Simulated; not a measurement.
# Sn2Al2Sr3, PBE: a self-consistent calculation at fixed positions

Program: an electronic-structure code (development build), plane waves with its own PAW datasets. The cell is strained, with displaced atoms. It was generated, and needn't be a real material.

## Input

Lengths are in Å, energies in eV and positions fractional. Keys for the starting density, mixing and convergence are left out.

```yaml
crystal:
  lattice:
    - [-0.06041, 0.036521, 4.77061]
    - [4.352919, 0.077377, -0.054557]
    - [2.378185, 9.721821, -2.339471]
  atoms:
    - { symbol: Sn, position: [0.384607, 0.623608, 0.699618] }
    - { symbol: Sn, position: [0.650585, 0.331716, 0.290484] }
    - { symbol: Al, position: [0.438456, 0.106461, 0.898416] }
    - { symbol: Al, position: [0.592199, 0.924277, 0.127569] }
    - { symbol: Sr, position: [0.016021, 0.572606, 0.983524] }
    - { symbol: Sr, position: [0.07992, 0.857354, 0.354342] }
    - { symbol: Sr, position: [0.794758, 0.12733, 0.663261] }
kpoints:
  mp_grid: { grid: [4, 4, 2], shift: [0.5, 0.5, 0.0] }
magnetization:
  spin_polarized: false
scf:
  occupations: { method: fermi_dirac }
  lower_state_search: "off"
hamiltonian:
  pseudopotentials: { kind: paw }
  xc: pbe
basis:
  ecutwfc: 420
```

## Result

- Free energy: -23757.2081 eV per cell, -3393.8869 eV per atom (its zero depends on the PAW datasets)
- Energy extrapolated to zero smearing: -23757.1620 eV per cell
- Valence electrons: 64
- k-points at the start of the run: 16
- Spin: not polarised

Electrons near each atom are the smooth valence density's integral over a sphere (radii in Å: Sn 1.40, Al 1.40, Sr 1.40). The spheres may overlap, only waves up to 11 Å⁻¹ are summed, and the values aren't ionic charges.

| Atom | Electrons |
|---|---|
| Sn 1 | 12.42 |
| Sn 2 | 12.46 |
| Al 3 | 2.24 |
| Al 4 | 2.29 |
| Sr 5 | 8.07 |
| Sr 6 | 8.16 |
| Sr 7 | 8.13 |

Long-wave Fourier components of the smooth valence density, as its integral over the cell times exp(-iG·r), in electrons:

| h k l | d, Å | Re | Im |
|---|---|---|---|
| 0 0 1 | 9.696 | -4.71 | 0.96 |
| 0 0 2 | 4.848 | -16.6 | 0.77 |
| 1 0 0 | 4.648 | -2.62 | 4.49 |
| 1 0 -1 | 4.614 | -4.05 | 2.04 |
| 0 1 1 | 4.277 | -12.4 | -0.41 |
| 0 1 0 | 4.212 | -7.57 | 1.20 |
| 1 0 1 | 3.867 | 11.8 | -5.26 |
| 1 0 -2 | 3.809 | 13.1 | -10.6 |
| 0 1 2 | 3.670 | 2.93 | 5.36 |
| 0 1 -1 | 3.550 | 2.46 | 3.71 |
| 1 -1 -1 | 3.256 | 18.9 | -2.63 |
| 0 0 3 | 3.232 | 27.1 | 1.31 |
| 1 1 0 | 3.174 | 20.5 | 7.47 |
| 1 -1 -2 | 3.101 | -19.3 | -2.48 |

This state isn't known to be the ground state.
